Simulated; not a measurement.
# V2Te2, a composed functional: a self-consistent calculation at fixed positions

Program: an electronic-structure code (development build), plane waves with its own PAW datasets. The cell is strained, with displaced atoms. It was generated, and needn't be a real material.

## Input

Lengths are in Å, energies in eV and positions fractional. Keys for the starting density, mixing and convergence are left out.

```yaml
crystal:
  lattice:
    - [2.06094, 3.379423, 0.008056]
    - [-2.018138, 3.354711, 0.023255]
    - [-0.02362, 0.028094, 6.332243]
  atoms:
    - { symbol: V, position: [0.981134, 0.03381, 0.039437] }
    - { symbol: V, position: [0.97264, 0.052234, 0.503901] }
    - { symbol: Te, position: [0.315399, 0.306357, 0.231517] }
    - { symbol: Te, position: [0.661524, 0.656663, 0.7244] }
kpoints:
  mp_grid: { grid: [5, 5, 3], shift: [0.5, 0.5, 0.0] }
magnetization:
  spin_polarized: false
scf:
  occupations: { method: fermi_dirac }
  lower_state_search: "off"
hamiltonian:
  pseudopotentials: { kind: paw }
  xc: { exchange: pbe, correlation: pbe }
basis:
  ecutwfc: 420
```

## Result

- Free energy: -19783.8889 eV per cell, -4945.9722 eV per atom (its zero depends on the PAW datasets)
- Energy extrapolated to zero smearing: -19783.7510 eV per cell
- Valence electrons: 58
- k-points at the start of the run: 38
- Spin: not polarised

Electrons near each atom are the smooth valence density's integral over a sphere (radii in Å: V 1.40, Te 1.40). The spheres may overlap, only waves up to 11 Å⁻¹ are summed, and the values aren't ionic charges.

| Atom | Electrons |
|---|---|
| V 1 | 12.18 |
| V 2 | 12.13 |
| Te 3 | 14.38 |
| Te 4 | 14.24 |

Long-wave Fourier components of the smooth valence density, as the integral over the cell of the density times exp(-iG·r), in electrons:

| h k l | d, Å | Re | Im |
|---|---|---|---|
| 0 0 1 | 6.332 | -0.97 | -2.66 |
| 1 0 0 | 3.508 | 8.46 | 1.97 |
| 0 1 0 | 3.470 | 8.19 | -6.07 |
| 1 1 0 | 3.367 | 6.16 | -4.55 |
| 0 0 2 | 3.166 | -2.70 | -10.1 |
| 1 0 -1 | 3.071 | 16.7 | 0.28 |
| 1 0 1 | 3.066 | -16.3 | -5.91 |
| 0 1 1 | 3.057 | -16.6 | -5.14 |
| 0 1 -1 | 3.029 | 17.4 | 2.50 |
| 1 1 1 | 2.984 | 14.2 | 3.66 |
| 1 1 -1 | 2.962 | -14.8 | 1.65 |
| 1 0 -2 | 2.352 | 18.2 | 4.19 |
| 0 1 2 | 2.352 | 18.0 | -4.23 |
| 1 0 2 | 2.348 | 19.9 | 0.81 |

This state isn't known to be the ground state.
